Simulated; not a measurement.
# O3ReCa, r2SCAN +U with spin-orbit coupling: a self-consistent calculation at fixed positions

Program: an electronic-structure code (development build), plane waves with its own PAW datasets. The cell is a known structure type with other elements put in, then strained and with its atoms displaced. It was generated, and needn't be a real material.

## Input

Lengths are in Å, energies in eV and positions fractional. Keys for the starting density, mixing and convergence are left out.

```yaml
crystal:
  lattice:
    - [4.025198, 0.061312, 0.042633]
    - [0.061312, 3.878337, 0.054954]
    - [0.042633, 0.054954, 3.771519]
  atoms:
    - { symbol: O, position: [0.500007, 0.490543, 0.005472] }
    - { symbol: O, position: [0.000146, 0.506299, 0.498243] }
    - { symbol: O, position: [0.513239, 0.001354, 0.48692] }
    - { symbol: Re, position: [0.501297, 0.505329, 0.499362] }
    - { symbol: Ca, position: [0.016384, 0.002199, 0.004724] }
kpoints:
  mp_grid: { grid: [5, 5, 5], shift: [0.0, 0.5, 0.5] }
magnetization:
  noncollinear: true
  spin_orbit: true
scf:
  occupations: { method: fermi_dirac }
hamiltonian:
  pseudopotentials: { kind: paw_fr }
  xc: r2scan
  hubbard:
    projectors: all-electron-ortho-atomic
    sites: [{ species: Re, l: d, u: 4.64, j: 0.51 }]
basis:
  ecutwfc: 500
```

## Result

- Free energy: -14381.4097 eV per cell, -2876.2819 eV per atom (its zero depends on the PAW datasets)
- Energy extrapolated to zero smearing: -14381.3857 eV per cell
- Valence electrons: 43
- k-points at the start of the run: 63
- Spin: spinor wavefunctions, with every site's spin moment under 0.01 μB

Electrons near each atom are the smooth valence density's integral over a sphere (radii in Å: O 0.95, Re 1.40, Ca 1.40). The spheres may overlap, only waves up to 11 Å⁻¹ are summed, and the values aren't ionic charges.

| Atom | Electrons |
|---|---|
| O 1 | 5.92 |
| O 2 | 5.80 |
| O 3 | 5.86 |
| Re 4 | 14.70 |
| Ca 5 | 8.33 |

Eigenvalues of the Hubbard occupation matrices (spin and orbital together):

- Re 4 5d: 0.31 0.31 0.34 0.34 0.36 0.36 0.73 0.73 0.86 0.86

Long-wave Fourier components of the smooth valence density, as its integral over the cell times exp(-iG·r), in electrons:

| h k l | d, Å | Re | Im |
|---|---|---|---|
| 1 0 0 | 4.023 | -8.67 | -0.20 |
| 0 1 0 | 3.876 | -8.54 | 0.10 |
| 0 0 1 | 3.770 | -8.45 | -0.88 |
| 1 1 0 | 2.835 | 8.58 | -0.11 |
| 1 0 1 | 2.780 | 8.38 | -0.63 |
| 1 -1 0 | 2.749 | 8.25 | -0.37 |
| 0 1 1 | 2.741 | 8.31 | -0.99 |
| 1 0 -1 | 2.722 | 8.11 | -1.25 |
| 0 1 -1 | 2.665 | 8.00 | -0.41 |
| 1 1 1 | 2.305 | 9.28 | -0.46 |
| 1 1 -1 | 2.228 | 8.96 | -0.56 |
| 1 -1 -1 | 2.227 | 9.00 | -0.90 |
| 1 -1 1 | 2.216 | 8.96 | -0.78 |
| 2 0 0 | 2.011 | 17.3 | -1.32 |

A later search on this cell and these settings reached a state 163 meV per atom lower, so the state above isn't the ground state.
